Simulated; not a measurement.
# Ru3TmAl2, PBE: a self-consistent calculation at fixed positions

Program: an electronic-structure code (development build), plane waves with its own PAW datasets. The cell is a known structure type with other elements put in, at an estimated volume. It was generated, and needn't be a real material.

## Input

Lengths are in Å, energies in eV and positions fractional. Keys for the starting density, mixing and convergence are left out.

```yaml
crystal:
  lattice:
    - [2.93937523, 5.09114231, 0.0]
    - [-2.93937523, 5.09114231, 0.0]
    - [0.0, 0.0, 3.2424089]
  atoms:
    - { symbol: Ru, position: [0.5, 0.5, 0.5], spin: 2, spin_axis: [0.22361, 0.3873, 0.89443] }
    - { symbol: Ru, position: [0.5, 0.0, 0.5], spin: 2, spin_axis: [0.22361, 0.3873, -0.89443] }
    - { symbol: Ru, position: [0.0, 0.5, 0.5], spin: 2, spin_axis: [0.22361, 0.3873, 0.89443] }
    - { symbol: Tm, position: [0.0, 0.0, 0.0], spin: 2, spin_axis: [0.22361, 0.3873, -0.89443] }
    - { symbol: Al, position: [0.3333, 0.3334, 0.0] }
    - { symbol: Al, position: [0.6666, 0.6667, 0.0] }
kpoints:
  mp_grid: { grid: [4, 4, 6], shift: [0.0, 0.0, 0.5] }
magnetization:
  noncollinear: true
  spin_orbit: false
scf:
  occupations: { method: fermi_dirac }
hamiltonian:
  pseudopotentials: { kind: paw }
  xc: pbe
basis:
  ecutwfc: 420
```

## Result

- Free energy: -31623.1298 eV per cell, -5270.5216 eV per atom (its zero depends on the PAW datasets)
- Energy extrapolated to zero smearing: -31622.9377 eV per cell
- Valence electrons: 77
- k-points at the start of the run: 30
- Spin: spinor wavefunctions
- Total spin moment of the cell: about (0.4, 0.7, -1.4) μB

Electrons near each atom are the smooth valence density's integral over a sphere (radii in Å: Ru 1.40, Tm 1.40, Al 1.40). The spheres may overlap, only waves up to 11 Å⁻¹ are summed, and the values aren't ionic charges. The spin moments are the program's own, under a smooth weight round each atom that overlaps its neighbours', so an atom can show some of a neighbour's spin and they needn't add up to the total.

| Atom | Electrons | Spin moment (x, y, z), μB |
|---|---|---|
| Ru 1 | 15.40 | 0.01, 0.01, -0.02 |
| Ru 2 | 15.40 | 0.01, 0.02, -0.04 |
| Ru 3 | 15.40 | 0.01, 0.02, -0.04 |
| Tm 4 | 20.77 | 0.38, 0.65, -1.26 |
| Al 5 | 3.32 | 0.00, 0.00, 0.00 |
| Al 6 | 3.32 | 0.00, 0.00, 0.00 |

Long-wave Fourier components of the smooth valence density, as its integral over the cell times exp(-iG·r), in electrons:

| h k l | d, Å | Re | Im |
|---|---|---|---|
| 0 1 0 | 5.091 | 4.51 | 0.00 |
| 1 0 0 | 5.091 | 4.51 | 0.00 |
| 1 1 0 | 5.091 | 4.51 | 0.00 |
| 0 0 1 | 3.242 | -13.1 | 0.00 |
| 1 -1 0 | 2.939 | 6.93 | 0.00 |
| 1 2 0 | 2.939 | 6.93 | 0.00 |
| 2 1 0 | 2.939 | 6.93 | 0.00 |
| 0 1 1 | 2.735 | 23.3 | 0.00 |
| 0 1 -1 | 2.735 | 23.3 | 0.00 |
| 1 0 1 | 2.735 | 23.3 | 0.00 |
| 1 0 -1 | 2.735 | 23.3 | 0.00 |
| 1 1 1 | 2.735 | 23.3 | 0.00 |
| 1 1 -1 | 2.735 | 23.3 | 0.00 |
| 0 2 0 | 2.546 | 38.3 | 0.00 |

This state isn't known to be the ground state. An open f shell has many self-consistent states, and a run often ends in a higher one.
